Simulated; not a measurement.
# As2O6Ba6Si2, a composed functional: a self-consistent calculation at fixed positions

Program: an electronic-structure code (development build), plane waves with its own PAW datasets. The cell is a known structure type with other elements put in, at an estimated volume. It was generated, and needn't be a real material.

## Input

Lengths are in Å, energies in eV and positions fractional. Keys for the starting density, mixing and convergence are left out.

```yaml
crystal:
  lattice:
    - [5.594962, 0.0, 0.0]
    - [-2.797481, 4.845381, 0.0]
    - [0.0, 0.0, 13.770814]
  atoms:
    - { symbol: As, position: [0.0, 0.0, 0.0] }
    - { symbol: As, position: [0.0, 0.0, 0.5] }
    - { symbol: O, position: [0.5225, 0.045, 0.25] }
    - { symbol: O, position: [0.4775, 0.5225, 0.75] }
    - { symbol: O, position: [0.955, 0.4775, 0.25] }
    - { symbol: O, position: [0.4775, 0.955, 0.75] }
    - { symbol: O, position: [0.5225, 0.4775, 0.25] }
    - { symbol: O, position: [0.045, 0.5225, 0.75] }
    - { symbol: Ba, position: [0.33333, 0.66667, 0.09945] }
    - { symbol: Ba, position: [0.66666, 0.33333, 0.59945] }
    - { symbol: Ba, position: [0.33333, 0.66667, 0.40055] }
    - { symbol: Ba, position: [0.66667, 0.33334, 0.90055] }
    - { symbol: Si, position: [0.33333, 0.66667, 0.75] }
    - { symbol: Si, position: [0.66666, 0.33333, 0.25] }
    - { symbol: Ba, position: [0.0, 0.0, 0.25] }
    - { symbol: Ba, position: [0.0, 0.0, 0.75] }
kpoints:
  mp_grid: { grid: [4, 4, 2], shift: [0.0, 0.0, 0.0] }
magnetization:
  spin_polarized: false
scf:
  occupations: { method: cold, width: 0.1064 }
  lower_state_search: "off"
hamiltonian:
  pseudopotentials: { kind: paw }
  xc: { exchange: pbe, correlation: lyp }
basis:
  ecutwfc: 420
```

## Result

- Free energy: -50073.1022 eV per cell, -3129.5689 eV per atom (its zero depends on the PAW datasets)
- Energy extrapolated to zero smearing: -50073.0911 eV per cell
- Valence electrons: 134
- k-points at the start of the run: 8
- Spin: not polarised

Electrons near each atom are the smooth valence density's integral over a sphere (radii in Å: As 1.40, O 0.95, Ba 1.40, Si 1.40). The spheres may overlap, only waves up to 11 Å⁻¹ are summed, and the values aren't ionic charges.

| Atom | Electrons |
|---|---|
| As 1 | 14.01 |
| As 2 | 14.01 |
| O 3 | 6.03 |
| O 4 | 6.03 |
| O 5 | 6.03 |
| O 6 | 6.03 |
| O 7 | 6.03 |
| O 8 | 6.03 |
| Ba 9 | 7.38 |
| Ba 10 | 7.38 |
| Ba 11 | 7.38 |
| Ba 12 | 7.38 |
| Si 13 | 10.06 |
| Si 14 | 10.06 |
| Ba 15 | 7.43 |
| Ba 16 | 7.43 |

Long-wave Fourier components of the smooth valence density, as its integral over the cell times exp(-iG·r), in electrons:

| h k l | d, Å | Re | Im |
|---|---|---|---|
| 0 0 2 | 6.885 | -18.2 | 0.00 |
| 1 0 0 | 4.845 | 12.4 | 0.00 |
| 0 1 0 | 4.845 | 12.4 | 0.00 |
| 1 -1 0 | 4.845 | 12.4 | 0.00 |
| 1 0 1 | 4.571 | -2.27 | 0.00 |
| 1 0 -1 | 4.571 | 2.27 | 0.00 |
| 1 -1 1 | 4.571 | 2.27 | 0.00 |
| 1 -1 -1 | 4.571 | -2.27 | 0.00 |
| 0 1 1 | 4.571 | 2.27 | 0.00 |
| 0 1 -1 | 4.571 | -2.27 | 0.00 |
| 1 0 2 | 3.963 | 22.7 | 0.00 |
| 1 0 -2 | 3.963 | 22.7 | 0.00 |
| 1 -1 2 | 3.963 | 22.7 | 0.00 |
| 1 -1 -2 | 3.963 | 22.7 | 0.00 |

This state isn't known to be the ground state.
